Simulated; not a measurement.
# SrBi2O6, PBE: a self-consistent calculation at fixed positions

Program: an electronic-structure code (development build), plane waves with its own PAW datasets. The cell is strained, with displaced atoms. It was generated, and needn't be a real material.

## Input

Lengths are in Å, energies in eV and positions fractional. Keys for the starting density, mixing and convergence are left out.

```yaml
crystal:
  lattice:
    - [2.721736, 4.7756, -0.040551]
    - [-2.767392, 4.801959, -0.044573]
    - [0.003877, -0.047367, 5.403499]
  atoms:
    - { symbol: Sr, position: [0.973782, 0.012201, 0.97495] }
    - { symbol: Bi, position: [0.381097, 0.285641, 0.498235] }
    - { symbol: Bi, position: [0.677194, 0.679033, 0.497961] }
    - { symbol: O, position: [0.623852, 0.362804, 0.307381] }
    - { symbol: O, position: [0.967132, 0.651748, 0.259771] }
    - { symbol: O, position: [0.381069, 0.966242, 0.301854] }
    - { symbol: O, position: [0.992037, 0.350731, 0.724434] }
    - { symbol: O, position: [0.441053, 0.601783, 0.715456] }
    - { symbol: O, position: [0.632629, 0.025488, 0.763342] }
kpoints:
  mp_grid: { grid: [4, 4, 4], shift: [0.5, 0.0, 0.5] }
magnetization:
  spin_polarized: false
scf:
  occupations: { method: fermi_dirac }
  lower_state_search: "off"
hamiltonian:
  pseudopotentials: { kind: paw }
  xc: pbe
basis:
  ecutwfc: 420
```

## Result

- Free energy: -31736.3258 eV per cell, -3526.2584 eV per atom (its zero depends on the PAW datasets)
- Energy extrapolated to zero smearing: -31736.3255 eV per cell
- Valence electrons: 76
- k-points at the start of the run: 32
- Spin: not polarised

Electrons near each atom are the smooth valence density's integral over a sphere (radii in Å: Sr 1.40, Bi 1.40, O 0.95). The spheres may overlap, only waves up to 11 Å⁻¹ are summed, and the values aren't ionic charges.

| Atom | Electrons |
|---|---|
| Sr 1 | 8.15 |
| Bi 2 | 13.25 |
| Bi 3 | 13.48 |
| O 4 | 5.76 |
| O 5 | 5.60 |
| O 6 | 5.76 |
| O 7 | 5.57 |
| O 8 | 5.68 |
| O 9 | 5.72 |

Long-wave Fourier components of the smooth valence density, as its integral over the cell times exp(-iG·r), in electrons:

| h k l | d, Å | Re | Im |
|---|---|---|---|
| 0 0 1 | 5.403 | -21.7 | 1.38 |
| 1 1 0 | 4.788 | -7.76 | -0.24 |
| 0 1 0 | 4.782 | -3.89 | -1.90 |
| 1 0 0 | 4.743 | -11.9 | 7.11 |
| 1 1 -1 | 3.615 | 13.2 | 0.02 |
| 0 1 -1 | 3.599 | 9.54 | 0.58 |
| 1 0 -1 | 3.578 | 19.3 | -0.51 |
| 0 1 1 | 3.563 | 16.3 | 1.27 |
| 1 1 1 | 3.552 | 15.2 | 3.93 |
| 1 0 1 | 3.551 | 16.8 | -0.69 |
| 1 2 0 | 2.771 | 7.52 | 0.18 |
| 2 1 0 | 2.748 | 2.80 | -1.62 |
| 1 -1 0 | 2.744 | 7.62 | -3.64 |
| 0 0 2 | 2.701 | -4.51 | 5.01 |

This state isn't known to be the ground state.
